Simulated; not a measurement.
# Rh3Ta, r2SCAN: a self-consistent calculation at fixed positions

Program: an electronic-structure code (development build), plane waves with its own PAW datasets. The cell is strained, with displaced atoms. It was generated, and needn't be a real material.

## Input

Lengths are in Å, energies in eV and positions fractional. Keys for the starting density, mixing and convergence are left out.

```yaml
crystal:
  lattice:
    - [3.756464, 0.030138, -0.004475]
    - [0.030138, 3.882258, -0.042766]
    - [-0.004475, -0.042766, 3.721996]
  atoms:
    - { symbol: Rh, position: [0.969485, 0.503636, 0.560668] }
    - { symbol: Rh, position: [0.499652, 0.969022, 0.52907] }
    - { symbol: Rh, position: [0.513866, 0.468217, 0.980213] }
    - { symbol: Ta, position: [0.061026, 0.983968, 0.020378] }
kpoints:
  mp_grid: { grid: [5, 5, 5], shift: [0.5, 0.5, 0.0] }
magnetization:
  spin_polarized: false
scf:
  occupations: { method: cold, width: 0.0461 }
  lower_state_search: "off"
hamiltonian:
  pseudopotentials: { kind: paw }
  xc: r2scan
basis:
  ecutwfc: 500
```

## Result

- Free energy: -29191.2292 eV per cell, -7297.8073 eV per atom (its zero depends on the PAW datasets)
- Energy extrapolated to zero smearing: -29191.2289 eV per cell
- Valence electrons: 64
- k-points at the start of the run: 63
- Spin: not polarised

Electrons near each atom are the smooth valence density's integral over a sphere (radii in Å: Rh 1.40, Ta 1.40). The spheres may overlap, only waves up to 11 Å⁻¹ are summed, and the values aren't ionic charges.

| Atom | Electrons |
|---|---|
| Rh 1 | 16.86 |
| Rh 2 | 16.85 |
| Rh 3 | 16.88 |
| Ta 4 | 11.59 |

Long-wave Fourier components of the smooth valence density, as its integral over the cell times exp(-iG·r), in electrons:

| h k l | d, Å | Re | Im |
|---|---|---|---|
| 0 1 0 | 3.881 | -4.38 | 1.08 |
| 1 0 0 | 3.756 | -5.13 | 0.32 |
| 0 0 1 | 3.721 | -3.40 | 7.43 |
| 1 1 0 | 2.721 | -4.00 | -4.09 |
| 0 1 -1 | 2.717 | -4.08 | 0.37 |
| 1 -1 0 | 2.678 | -4.67 | -5.63 |
| 0 1 1 | 2.656 | -4.28 | -7.07 |
| 1 0 -1 | 2.646 | -2.60 | -2.88 |
| 1 0 1 | 2.641 | -4.66 | -2.97 |
| 1 1 -1 | 2.215 | 25.5 | 6.15 |
| 1 -1 1 | 2.188 | 25.3 | -7.60 |
| 1 1 1 | 2.178 | 25.9 | -1.32 |
| 1 -1 -1 | 2.159 | 24.1 | -0.25 |
| 0 2 0 | 1.941 | 21.1 | 5.21 |

This state isn't known to be the ground state.
